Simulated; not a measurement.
# F6RuMn, r2SCAN: a self-consistent calculation at fixed positions

Program: an electronic-structure code (development build), plane waves with its own PAW datasets. The cell is a known structure type with other elements put in, then strained and with its atoms displaced. It was generated, and needn't be a real material.

## Input

Lengths are in Å, energies in eV and positions fractional. Keys for the starting density, mixing and convergence are left out.

```yaml
crystal:
  lattice:
    - [5.03674, 0.029845, 0.045179]
    - [-2.492523, 4.323665, 0.001766]
    - [0.024871, -2.866181, 4.772499]
  atoms:
    - { symbol: F, position: [0.23808, 0.904308, 0.756224] }
    - { symbol: F, position: [0.888717, 0.136695, 0.769833] }
    - { symbol: F, position: [0.643569, 0.530377, 0.752542] }
    - { symbol: F, position: [0.73508, 0.125149, 0.24175] }
    - { symbol: F, position: [0.14464, 0.878636, 0.222296] }
    - { symbol: F, position: [0.379873, 0.507832, 0.240976] }
    - { symbol: Ru, position: [0.992992, 0.980326, 0.991773] }
    - { symbol: Mn, position: [0.518743, 0.016037, 0.519691] }
kpoints:
  mp_grid: { grid: [4, 5, 4], shift: [0.0, 0.5, 0.0] }
magnetization:
  spin_polarized: false
scf:
  occupations: { method: fermi_dirac }
  lower_state_search: "off"
hamiltonian:
  pseudopotentials: { kind: paw }
  xc: r2scan
basis:
  ecutwfc: 500
```

## Result

- Free energy: -14650.5411 eV per cell, -1831.3176 eV per atom (its zero depends on the PAW datasets)
- Energy extrapolated to zero smearing: -14650.3578 eV per cell
- Valence electrons: 73
- k-points at the start of the run: 42
- Spin: not polarised

Electrons near each atom are the smooth valence density's integral over a sphere (radii in Å: F 0.96, Ru 1.40, Mn 1.40). The spheres may overlap, only waves up to 11 Å⁻¹ are summed, and the values aren't ionic charges.

| Atom | Electrons |
|---|---|
| F 1 | 6.80 |
| F 2 | 6.76 |
| F 3 | 6.79 |
| F 4 | 6.72 |
| F 5 | 6.77 |
| F 6 | 6.71 |
| Ru 7 | 15.93 |
| Mn 8 | 14.49 |

Long-wave Fourier components of the smooth valence density, as its integral over the cell times exp(-iG·r), in electrons:

| h k l | d, Å | Re | Im |
|---|---|---|---|
| 0 0 1 | 4.788 | 3.12 | 2.13 |
| 1 0 0 | 4.212 | 0.01 | 1.63 |
| 0 1 -1 | 4.140 | 0.95 | 0.21 |
| 1 -1 0 | 4.138 | 0.38 | -1.63 |
| 0 1 0 | 3.731 | 27.7 | 0.39 |
| 1 -1 1 | 3.726 | 27.4 | 0.64 |
| 1 0 -1 | 3.704 | 28.5 | -3.04 |
| 1 0 1 | 2.805 | 14.5 | 0.39 |
| 1 -1 -1 | 2.752 | 13.5 | -2.52 |
| 0 1 -2 | 2.752 | 12.3 | 1.63 |
| 1 1 -1 | 2.521 | 3.85 | 1.50 |
| 2 -1 0 | 2.518 | 2.80 | -2.28 |
| 1 -2 1 | 2.495 | 4.34 | -2.54 |
| 0 1 1 | 2.407 | -0.13 | 3.77 |

This state isn't known to be the ground state.
